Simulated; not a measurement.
# Cs2PdC2, PBE: a self-consistent calculation at fixed positions

Program: an electronic-structure code (development build), plane waves with its own PAW datasets. The cell is disordered. It was generated, and needn't be a real material.

## Input

Lengths are in Å, energies in eV and positions fractional. Keys for the starting density, mixing and convergence are left out.

```yaml
crystal:
  lattice:
    - [5.369788, -0.174793, 0.776743]
    - [-0.630237, 5.949515, 0.219814]
    - [0.579501, -0.436493, 5.269574]
  atoms:
    - { symbol: Cs, position: [0.22521, 0.485799, 0.460232] }
    - { symbol: Cs, position: [0.648112, 0.892705, 0.864705] }
    - { symbol: Pd, position: [0.054587, 0.954518, 0.260631] }
    - { symbol: C, position: [0.655434, 0.399104, 0.974224] }
    - { symbol: C, position: [0.188057, 0.121292, 0.842063] }
kpoints:
  mp_grid: { grid: [4, 3, 4], shift: [0.0, 0.5, 0.0] }
magnetization:
  spin_polarized: false
scf:
  occupations: { method: fermi_dirac }
  lower_state_search: "off"
hamiltonian:
  pseudopotentials: { kind: paw }
  xc: pbe
basis:
  ecutwfc: 420
```

## Result

- Free energy: -18804.5999 eV per cell, -3760.9200 eV per atom (its zero depends on the PAW datasets)
- Energy extrapolated to zero smearing: -18804.4953 eV per cell
- Valence electrons: 44
- k-points at the start of the run: 26
- Spin: not polarised

Electrons near each atom are the smooth valence density's integral over a sphere (radii in Å: Cs 1.40, Pd 1.40, C 1.06). The spheres may overlap, only waves up to 11 Å⁻¹ are summed, and the values aren't ionic charges.

| Atom | Electrons |
|---|---|
| Cs 1 | 6.69 |
| Cs 2 | 6.70 |
| Pd 3 | 17.04 |
| C 4 | 3.03 |
| C 5 | 3.07 |

Long-wave Fourier components of the smooth valence density, as its integral over the cell times exp(-iG·r), in electrons:

| h k l | d, Å | Re | Im |
|---|---|---|---|
| 0 1 0 | 5.934 | 13.7 | 3.38 |
| 1 0 0 | 5.215 | 11.3 | -6.68 |
| 0 0 1 | 5.146 | 2.40 | -9.05 |
| 1 0 1 | 4.222 | -11.7 | -6.54 |
| 1 -1 0 | 4.175 | 14.0 | -2.89 |
| 0 1 -1 | 3.936 | 1.09 | 7.43 |
| 0 1 1 | 3.841 | 8.16 | -8.78 |
| 1 1 0 | 3.702 | 9.88 | 0.90 |
| 1 -1 1 | 3.649 | -7.64 | -12.6 |
| 1 0 -1 | 3.280 | 2.12 | 19.2 |
| 1 1 1 | 3.263 | 1.05 | -19.8 |
| 0 2 0 | 2.967 | 14.0 | 9.49 |
| 1 -1 -1 | 2.946 | 7.81 | 4.46 |
| 1 1 -1 | 2.800 | -1.45 | 9.46 |

This state isn't known to be the ground state.
